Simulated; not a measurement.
# K2H2Br2, HSE06: a self-consistent calculation at fixed positions

Program: an electronic-structure code (development build), plane waves with its own PAW datasets. The cell is a known structure type with other elements put in, at an estimated volume. It was generated, and needn't be a real material.

## Input

Lengths are in Å, energies in eV and positions fractional. Keys for the starting density, mixing and convergence are left out.

```yaml
crystal:
  lattice:
    - [4.478203, 0.0, 0.0]
    - [0.0, 4.478203, 0.0]
    - [0.0, 0.0, 7.3167]
  atoms:
    - { symbol: K, position: [0.0, 0.5, 0.215] }
    - { symbol: K, position: [0.5, 0.0, 0.785] }
    - { symbol: H, position: [0.0, 0.0, 0.0] }
    - { symbol: H, position: [0.5, 0.5, 0.0] }
    - { symbol: Br, position: [0.0, 0.5, 0.65] }
    - { symbol: Br, position: [0.5, 0.0, 0.35] }
kpoints:
  mp_grid: { grid: [2, 2, 2], shift: [0, 0, 0] }
magnetization:
  spin_polarized: false
scf:
  occupations: { method: fermi_dirac }
hamiltonian:
  pseudopotentials: { kind: paw }
  xc: hse06
basis:
  ecutwfc: 420
```

## Result

The hybrid ran on the mesh above. Its free energy and density were then corrected to a 4×4×3 mesh, by adding the change that a PBE run showed between the two meshes.

- Free energy: -8679.6797 eV per cell, -1446.6133 eV per atom (its zero depends on the PAW datasets)
- Valence electrons: 34
- k-points at the start of the run: 6
- Spin: not polarised

Electrons near each atom are the smooth valence density's integral over a sphere (radii in Å: K 1.40, H 0.66, Br 1.40). The spheres may overlap, only waves up to 11 Å⁻¹ are summed, and the values aren't ionic charges.

| Atom | Electrons |
|---|---|
| K 1 | 7.85 |
| K 2 | 7.85 |
| H 3 | 0.48 |
| H 4 | 0.48 |
| Br 5 | 6.00 |
| Br 6 | 6.00 |

Long-wave Fourier components of the smooth valence density, as its integral over the cell times exp(-iG·r), in electrons:

| h k l | d, Å | Re | Im |
|---|---|---|---|
| 0 0 1 | 7.317 | -1.89 | 0.00 |
| 0 1 1 | 3.820 | 0.00 | 5.16 |
| 0 1 -1 | 3.820 | 0.00 | -5.16 |
| 1 0 1 | 3.820 | 0.00 | -5.16 |
| 1 0 -1 | 3.820 | 0.00 | 5.16 |
| 0 0 2 | 3.658 | -11.6 | 0.00 |
| 1 1 0 | 3.167 | -15.5 | 0.00 |
| 1 -1 0 | 3.167 | -15.5 | 0.00 |
| 1 1 1 | 2.906 | 2.17 | 0.00 |
| 1 1 -1 | 2.906 | 2.17 | 0.00 |
| 1 -1 1 | 2.906 | 2.17 | 0.00 |
| 1 -1 -1 | 2.906 | 2.17 | 0.00 |
| 0 1 2 | 2.833 | 0.00 | 8.90 |
| 0 1 -2 | 2.833 | 0.00 | -8.90 |

This state isn't known to be the ground state.
